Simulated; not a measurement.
# KAlS2O7, r2SCAN: a self-consistent calculation at fixed positions

Program: an electronic-structure code (development build), plane waves with its own PAW datasets. The cell is a crystal's, with a point defect. It was generated, and needn't be a real material.

## Input

Lengths are in Å, energies in eV and positions fractional. Keys for the starting density, mixing and convergence are left out.

```yaml
crystal:
  lattice:
    - [4.975171, -0.021159, -0.068036]
    - [-2.50591, 4.1771, 0.046869]
    - [-0.11508, 0.0251, 8.17991]
  atoms:
    - { symbol: K, position: [0.919004, 0.951964, 0.994867] }
    - { symbol: Al, position: [0.002633, 0.030796, 0.506749] }
    - { symbol: S, position: [0.338012, 0.642171, 0.213448] }
    - { symbol: S, position: [0.689004, 0.350405, 0.782741] }
    - { symbol: O, position: [0.303551, 0.616427, 0.033873] }
    - { symbol: O, position: [0.64482, 0.343647, 0.998009] }
    - { symbol: O, position: [0.346656, 0.37059, 0.321024] }
    - { symbol: O, position: [0.657851, 0.983116, 0.327712] }
    - { symbol: O, position: [0.977264, 0.668693, 0.309971] }
    - { symbol: O, position: [0.005992, 0.633318, 0.703199] }
    - { symbol: O, position: [0.694375, 0.031629, 0.676197] }
kpoints:
  mp_grid: { grid: [4, 4, 3], shift: [0.0, 0.0, 0.5] }
magnetization:
  spin_polarized: false
scf:
  occupations: { method: fermi_dirac }
  lower_state_search: "off"
hamiltonian:
  pseudopotentials: { kind: paw }
  xc: r2scan
basis:
  ecutwfc: 500
```

## Result

- Free energy: -7865.4593 eV per cell, -715.0418 eV per atom (its zero depends on the PAW datasets)
- Energy extrapolated to zero smearing: -7865.4587 eV per cell
- Valence electrons: 66
- k-points at the start of the run: 26
- Spin: not polarised

Electrons near each atom are the smooth valence density's integral over a sphere (radii in Å: K 1.40, Al 1.40, S 1.32, O 0.95). The spheres may overlap, only waves up to 11 Å⁻¹ are summed, and the values aren't ionic charges.

| Atom | Electrons |
|---|---|
| K 1 | 7.88 |
| Al 2 | 1.49 |
| S 3 | 7.18 |
| S 4 | 6.23 |
| O 5 | 5.84 |
| O 6 | 5.54 |
| O 7 | 5.73 |
| O 8 | 5.54 |
| O 9 | 5.39 |
| O 10 | 5.71 |
| O 11 | 5.59 |

Long-wave Fourier components of the smooth valence density, as its integral over the cell times exp(-iG·r), in electrons:

| h k l | d, Å | Re | Im |
|---|---|---|---|
| 0 0 1 | 8.178 | 7.97 | -5.80 |
| 1 -1 0 | 4.287 | -5.05 | 2.75 |
| 1 0 0 | 4.255 | 1.16 | 8.42 |
| 0 1 0 | 4.166 | -3.24 | 4.85 |
| 0 0 2 | 4.089 | -6.66 | 3.15 |
| 1 -1 -1 | 3.840 | -3.32 | 5.74 |
| 1 0 -1 | 3.807 | 9.25 | -4.66 |
| 1 -1 1 | 3.755 | 9.36 | -7.07 |
| 1 0 1 | 3.743 | -10.5 | 4.09 |
| 0 1 1 | 3.721 | 0.70 | 3.07 |
| 0 1 -1 | 3.703 | -7.25 | -3.07 |
| 1 -1 -2 | 2.999 | 3.50 | -3.77 |
| 1 0 -2 | 2.979 | 0.35 | 0.69 |
| 0 1 2 | 2.927 | 5.97 | -2.84 |

This state isn't known to be the ground state.
